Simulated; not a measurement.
# MgF6Ca, PBE: a self-consistent calculation at fixed positions

Program: an electronic-structure code (development build), plane waves with its own PAW datasets. The cell is a known structure type with other elements put in, at an estimated volume. It was generated, and needn't be a real material.

## Input

Lengths are in Å, energies in eV and positions fractional. Keys for the starting density, mixing and convergence are left out.

```yaml
crystal:
  lattice:
    - [5.208834, 0.0, 0.0]
    - [-2.604417, 4.510989, 0.0]
    - [-2.604417, 1.503663, 4.897367]
  atoms:
    - { symbol: Mg, position: [0.0, 0.0, 0.0] }
    - { symbol: F, position: [0.245, 0.095, 0.79] }
    - { symbol: F, position: [0.905, 0.36, 0.79] }
    - { symbol: F, position: [0.64, 0.755, 0.79] }
    - { symbol: F, position: [0.755, 0.905, 0.21] }
    - { symbol: F, position: [0.095, 0.64, 0.21] }
    - { symbol: F, position: [0.36, 0.245, 0.21] }
    - { symbol: Ca, position: [0.5, 0.5, 0.5] }
kpoints:
  mp_grid: { grid: [4, 4, 4], shift: [0.0, 0.0, 0.0] }
magnetization:
  spin_polarized: false
scf:
  occupations: { method: fermi_dirac, width: 0.0261 }
  lower_state_search: "off"
hamiltonian:
  pseudopotentials: { kind: paw }
  xc: pbe
basis:
  ecutwfc: 420
```

## Result

- Free energy: -8593.9582 eV per cell, -1074.2448 eV per atom (its zero depends on the PAW datasets)
- Energy extrapolated to zero smearing: -8593.9208 eV per cell
- Valence electrons: 62
- k-points at the start of the run: 14
- Spin: not polarised

Electrons near each atom are the smooth valence density's integral over a sphere (radii in Å: Mg 1.40, F 0.96, Ca 1.40). The spheres may overlap, only waves up to 11 Å⁻¹ are summed, and the values aren't ionic charges.

| Atom | Electrons |
|---|---|
| Mg 1 | 10.86 |
| F 2 | 6.61 |
| F 3 | 6.61 |
| F 4 | 6.61 |
| F 5 | 6.61 |
| F 6 | 6.61 |
| F 7 | 6.61 |
| Ca 8 | 8.63 |

Long-wave Fourier components of the smooth valence density, as its integral over the cell times exp(-iG·r), in electrons:

| h k l | d, Å | Re | Im |
|---|---|---|---|
| 0 0 1 | 4.897 | 10.5 | 0.00 |
| 1 0 0 | 4.312 | 3.71 | 0.00 |
| 1 -1 -1 | 4.312 | 3.71 | 0.00 |
| 0 1 0 | 4.312 | 3.71 | 0.00 |
| 0 1 1 | 3.844 | 19.0 | 0.00 |
| 1 0 -1 | 3.844 | 19.0 | 0.00 |
| 1 -1 0 | 3.844 | 19.0 | 0.00 |
| 0 1 -1 | 2.848 | 9.56 | 0.00 |
| 1 0 1 | 2.848 | 9.56 | 0.00 |
| 1 -1 -2 | 2.848 | 9.56 | 0.00 |
| 1 1 0 | 2.604 | -2.48 | 0.00 |
| 1 -2 -1 | 2.604 | -2.48 | 0.00 |
| 2 -1 -1 | 2.604 | -2.48 | 0.00 |
| 1 0 -2 | 2.462 | 1.50 | 0.00 |

This state isn't known to be the ground state.
